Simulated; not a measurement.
# V2F12Cs4Tl2, a composed functional +U: a self-consistent calculation at fixed positions

Program: an electronic-structure code (development build), plane waves with its own PAW datasets. The cell is a slab in vacuum. It was generated, and needn't be a real material.

## Input

Lengths are in Å, energies in eV and positions fractional. Keys for the starting density, mixing and convergence are left out.

```yaml
crystal:
  lattice:
    - [9.301027, 0.0, 0.0]
    - [-0.038659, 6.549883, 0.0]
    - [0.0, 0.0, 17.338688]
  atoms:
    - { symbol: V, position: [0.102251, 0.098518, 0.039762], spin: 2.0 }
    - { symbol: V, position: [0.603719, 0.599818, 0.228874], spin: 2.0 }
    - { symbol: F, position: [0.607341, 0.811143, 0.149083] }
    - { symbol: F, position: [0.108468, 0.307698, 0.337287] }
    - { symbol: F, position: [0.101509, 0.304111, 0.119436] }
    - { symbol: F, position: [0.606127, 0.811748, 0.307099] }
    - { symbol: F, position: [0.112828, 0.893735, 0.116968] }
    - { symbol: F, position: [0.607916, 0.388801, 0.305588] }
    - { symbol: F, position: [0.607621, 0.392089, 0.147717] }
    - { symbol: F, position: [0.108444, 0.893013, 0.336643] }
    - { symbol: F, position: [0.314558, 0.100191, 0.039363] }
    - { symbol: F, position: [0.816165, 0.597091, 0.228995] }
    - { symbol: F, position: [0.893408, 0.104009, 0.038169] }
    - { symbol: F, position: [0.397718, 0.599453, 0.227428] }
    - { symbol: Cs, position: [0.360037, 0.603686, 0.041153] }
    - { symbol: Cs, position: [0.861291, 0.100227, 0.228781] }
    - { symbol: Cs, position: [0.854263, 0.599429, 0.039056] }
    - { symbol: Cs, position: [0.360006, 0.102338, 0.227373] }
    - { symbol: Tl, position: [0.602971, 0.096708, 0.039197] }
    - { symbol: Tl, position: [0.105047, 0.601946, 0.227994] }
kpoints:
  mp_grid: { grid: [2, 3, 1], shift: [0.5, 0.0, 0.0] }
magnetization:
  spin_polarized: true
scf:
  occupations: { method: fermi_dirac }
hamiltonian:
  pseudopotentials: { kind: paw }
  xc: { exchange: { b88: 0.36, rpw86: 0.64 }, correlation: pbe }
  hubbard:
    projectors: all-electron-ortho-atomic
    sites: [{ species: V, l: d, u_eff: 1.2 }]
basis:
  ecutwfc: 420
```

## Result

- Free energy: -61510.0029 eV per cell, -3075.5001 eV per atom (its zero depends on the PAW datasets)
- Energy extrapolated to zero smearing: -61509.8867 eV per cell
- Valence electrons: 172
- k-points at the start of the run: 3
- Spin: collinear
- Total spin moment of the cell: about 4.0 μB

Electrons near each atom are the smooth valence density's integral over a sphere (radii in Å: V 1.40, F 0.96, Cs 1.40, Tl 1.40). The spheres may overlap, only waves up to 11 Å⁻¹ are summed, and the values aren't ionic charges. The spin moments are the program's own, from other spheres that don't overlap.

| Atom | Electrons | Spin moment, μB |
|---|---|---|
| V 1 | 12.61 | 1.90 |
| V 2 | 12.83 | 1.13 |
| F 3 | 6.70 | 0.00 |
| F 4 | 6.53 | -0.23 |
| F 5 | 6.70 | 0.01 |
| F 6 | 6.65 | -0.01 |
| F 7 | 6.71 | 0.01 |
| F 8 | 6.65 | -0.01 |
| F 9 | 6.70 | 0.01 |
| F 10 | 6.53 | -0.22 |
| F 11 | 6.70 | 0.02 |
| F 12 | 6.68 | 0.01 |
| F 13 | 6.70 | 0.01 |
| F 14 | 6.69 | 0.01 |
| Cs 15 | 6.66 | 0.01 |
| Cs 16 | 6.67 | 0.00 |
| Cs 17 | 6.66 | 0.01 |
| Cs 18 | 6.67 | 0.00 |
| Tl 19 | 11.10 | 0.01 |
| Tl 20 | 11.11 | -0.01 |

Long-wave Fourier components of the smooth valence density, as its integral over the cell times exp(-iG·r), in electrons:

| h k l | d, Å | Re | Im |
|---|---|---|---|
| 0 0 1 | 17.339 | 68.3 | -116 |
| 1 0 0 | 9.301 | -0.02 | -0.11 |
| 0 0 2 | 8.669 | -24.0 | -45.0 |
| 1 0 1 | 8.196 | 5.00 | 3.01 |
| 1 0 -1 | 8.196 | -1.34 | -5.77 |
| 0 1 0 | 6.550 | 1.03 | -0.51 |
| 1 0 2 | 6.342 | 13.4 | -7.88 |
| 1 0 -2 | 6.342 | 11.4 | -11.2 |
| 0 1 1 | 6.127 | 25.3 | 2.69 |
| 0 1 -1 | 6.127 | 5.66 | -24.6 |
| 0 0 3 | 5.780 | 20.4 | 1.41 |
| 1 -1 0 | 5.370 | 20.8 | -0.75 |
| 1 1 0 | 5.340 | 6.11 | -21.6 |
| 0 1 2 | 5.226 | 32.8 | -28.0 |

This state isn't known to be the ground state.
